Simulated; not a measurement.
# In3Tb, PBE: a self-consistent calculation at fixed positions

Program: an electronic-structure code (development build), plane waves with its own PAW datasets. The cell is a known structure type with other elements put in, then strained and with its atoms displaced. It was generated, and needn't be a real material.

## Input

Lengths are in Å, energies in eV and positions fractional. Keys for the starting density, mixing and convergence are left out.

```yaml
crystal:
  lattice:
    - [4.400476, 0.017325, 0.135431]
    - [0.017325, 4.39231, 0.166278]
    - [0.135431, 0.166278, 4.728217]
  atoms:
    - { symbol: In, position: [0.029947, 0.525233, 0.558498], spin: 0.6 }
    - { symbol: In, position: [0.500337, 0.000766, 0.459391], spin: 0.6 }
    - { symbol: In, position: [0.479333, 0.535038, 0.938697], spin: 0.6 }
    - { symbol: Tb, position: [0.020391, 0.041565, 0.952209], spin: -1.88 }
kpoints:
  mp_grid: { grid: [4, 4, 4], shift: [0.0, 0.5, 0.0] }
magnetization:
  spin_polarized: true
scf:
  occupations: { method: methfessel_paxton, width: 0.0535 }
  lower_state_search: "off"
hamiltonian:
  pseudopotentials: { kind: paw }
  xc: pbe
basis:
  ecutwfc: 420
```

## Result

- Free energy: -26737.6048 eV per cell, -6684.4012 eV per atom (its zero depends on the PAW datasets)
- Valence electrons: 58
- Spin: collinear
- Total spin moment of the cell: about -5.8 μB

Electrons near each atom are the smooth valence density's integral over a sphere (radii in Å: In 1.40, Tb 1.40). The spheres may overlap, only waves up to 11 Å⁻¹ are summed, and the values aren't ionic charges. The spin moments are the program's own, from other spheres that don't overlap.

| Atom | Electrons | Spin moment, μB |
|---|---|---|
| In 1 | 11.69 | 0.02 |
| In 2 | 11.55 | 0.02 |
| In 3 | 11.66 | 0.01 |
| Tb 4 | 16.95 | -5.79 |

Long-wave Fourier components of the smooth valence density, as its integral over the cell times exp(-iG·r), in electrons:

| h k l | d, Å | Re | Im |
|---|---|---|---|
| 0 0 1 | 4.712 | 4.52 | 9.38 |
| 1 0 0 | 4.395 | 4.57 | -4.96 |
| 0 1 0 | 4.384 | 4.63 | -0.15 |
| 0 1 1 | 3.333 | 3.44 | -7.02 |
| 1 0 1 | 3.313 | 6.02 | 4.49 |
| 1 0 -1 | 3.123 | 3.00 | -6.39 |
| 1 1 0 | 3.111 | 3.54 | -2.51 |
| 0 1 -1 | 3.099 | 3.60 | 1.76 |
| 1 -1 0 | 3.096 | 3.41 | 4.43 |
| 1 1 1 | 2.715 | 29.0 | -1.75 |
| 1 -1 -1 | 2.599 | 29.1 | -1.39 |
| 1 -1 1 | 2.576 | 26.2 | 7.72 |
| 1 1 -1 | 2.492 | 25.3 | -10.5 |
| 0 0 2 | 2.356 | 21.3 | 8.28 |

This state isn't known to be the ground state. An open f shell has many self-consistent states, and a run often ends in a higher one.
